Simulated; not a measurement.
# Cl4K2Au, PBE: a self-consistent calculation at fixed positions

Program: an electronic-structure code (development build), plane waves with its own PAW datasets. The cell is a known structure type with other elements put in, then strained and with its atoms displaced. It was generated, and needn't be a real material.

## Input

Lengths are in Å, energies in eV and positions fractional. Keys for the starting density, mixing and convergence are left out.

```yaml
crystal:
  lattice:
    - [7.251596, -0.040602, -0.001497]
    - [-0.040602, 7.050516, 0.023659]
    - [-0.000869, 0.013738, 4.060308]
  atoms:
    - { symbol: Cl, position: [0.231503, 0.242262, 0.98663] }
    - { symbol: Cl, position: [0.768905, 0.230733, 0.995249] }
    - { symbol: Cl, position: [0.766049, 0.768173, 0.993665] }
    - { symbol: Cl, position: [0.247906, 0.768673, 0.009034] }
    - { symbol: K, position: [0.998375, 0.497123, 0.485277] }
    - { symbol: K, position: [0.499579, 0.003276, 0.492182] }
    - { symbol: Au, position: [0.004905, 0.022536, 0.986118] }
kpoints:
  mp_grid: { grid: [3, 3, 5], shift: [0.5, 0.5, 0.0] }
magnetization:
  spin_polarized: false
scf:
  occupations: { method: fermi_dirac }
  lower_state_search: "off"
hamiltonian:
  pseudopotentials: { kind: paw }
  xc: pbe
basis:
  ecutwfc: 420
```

## Result

- Free energy: -20551.3355 eV per cell, -2935.9051 eV per atom (its zero depends on the PAW datasets)
- Energy extrapolated to zero smearing: -20551.2857 eV per cell
- Valence electrons: 65
- k-points at the start of the run: 23
- Spin: not polarised

Electrons near each atom are the smooth valence density's integral over a sphere (radii in Å: Cl 1.28, K 1.40, Au 1.40). The spheres may overlap, only waves up to 11 Å⁻¹ are summed, and the values aren't ionic charges.

| Atom | Electrons |
|---|---|
| Cl 1 | 6.32 |
| Cl 2 | 6.31 |
| Cl 3 | 6.21 |
| Cl 4 | 6.20 |
| K 5 | 7.82 |
| K 6 | 7.82 |
| Au 7 | 17.97 |

Long-wave Fourier components of the smooth valence density, as its integral over the cell times exp(-iG·r), in electrons:

| h k l | d, Å | Re | Im |
|---|---|---|---|
| 1 0 0 | 7.251 | 19.4 | -0.51 |
| 0 1 0 | 7.050 | 19.5 | -2.67 |
| 1 -1 0 | 5.084 | 1.82 | 2.69 |
| 1 1 0 | 5.026 | 1.69 | -3.07 |
| 0 0 1 | 4.060 | 21.1 | 0.82 |
| 2 0 0 | 3.626 | 7.73 | 0.12 |
| 1 0 -1 | 3.543 | 14.8 | -1.42 |
| 1 0 1 | 3.542 | 14.5 | 0.51 |
| 0 1 1 | 3.529 | 15.4 | -0.22 |
| 0 2 0 | 3.525 | 7.31 | -3.19 |
| 0 1 -1 | 3.508 | 13.9 | -3.01 |
| 2 -1 0 | 3.239 | 11.5 | 1.40 |
| 2 1 0 | 3.209 | 9.89 | -2.77 |
| 1 -2 0 | 3.184 | 9.96 | 2.86 |

This state isn't known to be the ground state.
